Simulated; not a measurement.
# HfHg, PBE: a self-consistent calculation at fixed positions

Program: an electronic-structure code (development build), plane waves with its own PAW datasets. The cell is a known structure type with other elements put in, at an estimated volume. It was generated, and needn't be a real material.

## Input

Lengths are in Å, energies in eV and positions fractional. Keys for the starting density, mixing and convergence are left out.

```yaml
crystal:
  lattice:
    - [3.540668, 0.0, 0.0]
    - [0.0, 3.540668, 0.0]
    - [0.0, 0.0, 3.540668]
  atoms:
    - { symbol: Hf, position: [0.5, 0.5, 0.5] }
    - { symbol: Hg, position: [0.0, 0.0, 0.0] }
kpoints:
  mp_grid: { grid: [5, 5, 5], shift: [0.5, 0.5, 0.5] }
magnetization:
  spin_polarized: false
scf:
  occupations: { method: fermi_dirac }
  lower_state_search: "off"
hamiltonian:
  pseudopotentials: { kind: paw }
  xc: pbe
basis:
  ecutwfc: 420
```

## Result

- Free energy: -29534.8358 eV per cell, -14767.4179 eV per atom (its zero depends on the PAW datasets)
- Energy extrapolated to zero smearing: -29534.8190 eV per cell
- Valence electrons: 46
- k-points at the start of the run: 10
- Spin: not polarised

Electrons near each atom are the smooth valence density's integral over a sphere (radii in Å: Hf 1.40, Hg 1.40). The spheres may overlap, only waves up to 11 Å⁻¹ are summed, and the values aren't ionic charges.

| Atom | Electrons |
|---|---|
| Hf 1 | 23.77 |
| Hg 2 | 18.74 |

Long-wave Fourier components of the smooth valence density, as its integral over the cell times exp(-iG·r), in electrons:

| h k l | d, Å | Re | Im |
|---|---|---|---|
| 0 0 1 | 3.541 | -4.97 | 0.00 |
| 0 1 0 | 3.541 | -4.97 | 0.00 |
| 1 0 0 | 3.541 | -4.97 | 0.00 |
| 0 1 1 | 2.504 | 25.5 | 0.00 |
| 0 1 -1 | 2.504 | 25.5 | 0.00 |
| 1 0 1 | 2.504 | 25.5 | 0.00 |
| 1 0 -1 | 2.504 | 25.5 | 0.00 |
| 1 1 0 | 2.504 | 25.5 | 0.00 |
| 1 -1 0 | 2.504 | 25.5 | 0.00 |
| 1 1 1 | 2.044 | -4.51 | 0.00 |
| 1 1 -1 | 2.044 | -4.51 | 0.00 |
| 1 -1 1 | 2.044 | -4.51 | 0.00 |
| 1 -1 -1 | 2.044 | -4.51 | 0.00 |
| 0 0 2 | 1.770 | 16.7 | 0.00 |

This state isn't known to be the ground state.
